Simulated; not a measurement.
# Hg4C4N8, PBE: a self-consistent calculation at fixed positions

Program: an electronic-structure code (development build), plane waves with its own PAW datasets. The cell is a known structure type with other elements put in, then strained and with its atoms displaced. It was generated, and needn't be a real material.

## Input

Lengths are in Å, energies in eV and positions fractional. Keys for the starting density, mixing and convergence are left out.

```yaml
crystal:
  lattice:
    - [-0.000282, -0.016401, 5.881111]
    - [4.810295, -4.806087, 2.953617]
    - [4.786973, 4.782483, -2.954074]
  atoms:
    - { symbol: Hg, position: [0.369201, 0.718371, 0.195237] }
    - { symbol: Hg, position: [0.902128, 0.20981, 0.297071] }
    - { symbol: Hg, position: [0.878642, 0.307658, 0.788769] }
    - { symbol: Hg, position: [0.834251, 0.775085, 0.71322] }
    - { symbol: C, position: [0.441011, 0.679618, 0.826361] }
    - { symbol: C, position: [0.870477, 0.823944, 0.316681] }
    - { symbol: C, position: [0.312482, 0.313964, 0.185149] }
    - { symbol: C, position: [0.375435, 0.184068, 0.683945] }
    - { symbol: "N", position: [0.251643, 0.717928, 0.878731] }
    - { symbol: "N", position: [0.016536, 0.905705, 0.265314] }
    - { symbol: "N", position: [0.102081, 0.26, 0.123694] }
    - { symbol: "N", position: [0.632915, 0.118041, 0.745721] }
    - { symbol: "N", position: [0.507315, 0.376011, 0.227661] }
    - { symbol: "N", position: [0.731857, 0.77553, 0.382155] }
    - { symbol: "N", position: [0.65079, 0.604905, 0.760322] }
    - { symbol: "N", position: [0.096673, 0.244105, 0.62273] }
kpoints:
  mp_grid: { grid: [4, 3, 3], shift: [0.0, 0.5, 0.5] }
magnetization:
  spin_polarized: false
scf:
  occupations: { method: fermi_dirac }
  lower_state_search: "off"
hamiltonian:
  pseudopotentials: { kind: paw }
  xc: pbe
basis:
  ecutwfc: 420
```

## Result

- Free energy: -59317.2043 eV per cell, -3707.3253 eV per atom (its zero depends on the PAW datasets)
- Energy extrapolated to zero smearing: -59317.2040 eV per cell
- Valence electrons: 136
- k-points at the start of the run: 19
- Spin: not polarised

Electrons near each atom are the smooth valence density's integral over a sphere (radii in Å: Hg 1.40, C 1.06, N 1.02). The spheres may overlap, only waves up to 11 Å⁻¹ are summed, and the values aren't ionic charges.

| Atom | Electrons |
|---|---|
| Hg 1 | 18.65 |
| Hg 2 | 18.86 |
| Hg 3 | 18.85 |
| Hg 4 | 18.66 |
| C 5 | 4.73 |
| C 6 | 4.52 |
| C 7 | 4.63 |
| C 8 | 4.50 |
| N 9 | 5.32 |
| N 10 | 5.01 |
| N 11 | 5.07 |
| N 12 | 5.11 |
| N 13 | 5.19 |
| N 14 | 5.18 |
| N 15 | 5.11 |
| N 16 | 5.07 |

Long-wave Fourier components of the smooth valence density, as the integral over the cell of the density times exp(-iG·r), in electrons:

| h k l | d, Å | Re | Im |
|---|---|---|---|
| 0 1 0 | 6.794 | -2.48 | -0.22 |
| 0 0 1 | 6.761 | 1.49 | 0.77 |
| 1 1 -1 | 5.023 | 16.9 | 23.1 |
| 1 0 -1 | 5.015 | 16.6 | -22.1 |
| 1 1 0 | 5.014 | 18.2 | -21.0 |
| 1 0 0 | 4.998 | 19.5 | 20.6 |
| 0 1 1 | 4.799 | -10.1 | -3.35 |
| 0 1 -1 | 4.786 | -7.54 | 7.93 |
| 1 2 -1 | 3.475 | 8.35 | 34.3 |
| 1 2 0 | 3.474 | -26.6 | 6.29 |
| 1 -1 -1 | 3.466 | -29.8 | 5.68 |
| 1 1 -2 | 3.466 | -22.9 | -3.88 |
| 1 0 -2 | 3.466 | 7.59 | -31.7 |
| 1 -1 0 | 3.458 | 2.79 | 26.7 |

This state isn't known to be the ground state.
